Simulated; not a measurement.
# Al3Mo3O3, PBE0: a self-consistent calculation at fixed positions

Program: an electronic-structure code (development build), plane waves with its own PAW datasets. The cell is a known structure type with other elements put in, at an estimated volume. It was generated, and needn't be a real material.

## Input

Lengths are in Å, energies in eV and positions fractional. Keys for the starting density, mixing and convergence are left out.

```yaml
crystal:
  lattice:
    - [2.816078, 4.877585, 0.0]
    - [-2.816078, 4.877585, 0.0]
    - [0.0, 0.0, 3.559376]
  atoms:
    - { symbol: Al, position: [0.25034, 0.74966, 0.0] }
    - { symbol: Al, position: [0.74966, 0.0, 0.0] }
    - { symbol: Al, position: [0.0, 0.25034, 0.0] }
    - { symbol: Mo, position: [0.58647, 0.41353, 0.5] }
    - { symbol: Mo, position: [0.41353, 0.0, 0.5] }
    - { symbol: Mo, position: [0.0, 0.58647, 0.5] }
    - { symbol: O, position: [0.33333, 0.33334, 0.0] }
    - { symbol: O, position: [0.66667, 0.66666, 0.0] }
    - { symbol: O, position: [0.0, 0.0, 0.5] }
kpoints:
  mp_grid: { grid: [2, 2, 3], shift: [0, 0, 0] }
magnetization:
  spin_polarized: false
scf:
  occupations: { method: fermi_dirac }
hamiltonian:
  pseudopotentials: { kind: paw }
  xc: pbe0
basis:
  ecutwfc: 420
```

## Result

The hybrid ran on the mesh above. Its free energy and density were then corrected to a 4×4×5 mesh, by adding the change that a PBE run showed between the two meshes.

- Free energy: -18179.4326 eV per cell, -2019.9370 eV per atom (its zero depends on the PAW datasets)
- Valence electrons: 69
- k-points at the start of the run: 4
- Spin: not polarised

Electrons near each atom are the smooth valence density's integral over a sphere (radii in Å: Al 1.40, Mo 1.40, O 0.95). The spheres may overlap, only waves up to 11 Å⁻¹ are summed, and the values aren't ionic charges.

| Atom | Electrons |
|---|---|
| Al 1 | 2.91 |
| Al 2 | 2.91 |
| Al 3 | 2.91 |
| Mo 4 | 12.80 |
| Mo 5 | 12.80 |
| Mo 6 | 12.80 |
| O 7 | 5.67 |
| O 8 | 5.67 |
| O 9 | 5.72 |

Long-wave Fourier components of the smooth valence density, as its integral over the cell times exp(-iG·r), in electrons:

| h k l | d, Å | Re | Im |
|---|---|---|---|
| 1 1 0 | 4.878 | -6.11 | 0.00 |
| 0 1 0 | 4.878 | -6.11 | 0.00 |
| 1 0 0 | 4.878 | -6.11 | 0.00 |
| 0 0 1 | 3.559 | -19.7 | 0.00 |
| 0 1 1 | 2.875 | -2.81 | 0.00 |
| 0 1 -1 | 2.875 | -2.81 | 0.00 |
| 1 0 1 | 2.875 | -2.81 | 0.00 |
| 1 0 -1 | 2.875 | -2.81 | 0.00 |
| 1 1 1 | 2.875 | -2.81 | 0.00 |
| 1 1 -1 | 2.875 | -2.81 | 0.00 |
| 1 2 0 | 2.816 | 3.04 | -12.9 |
| 2 1 0 | 2.816 | 3.04 | 12.9 |
| 1 -1 0 | 2.816 | 3.04 | -12.9 |
| 2 2 0 | 2.439 | 11.3 | 0.00 |

This state isn't known to be the ground state.
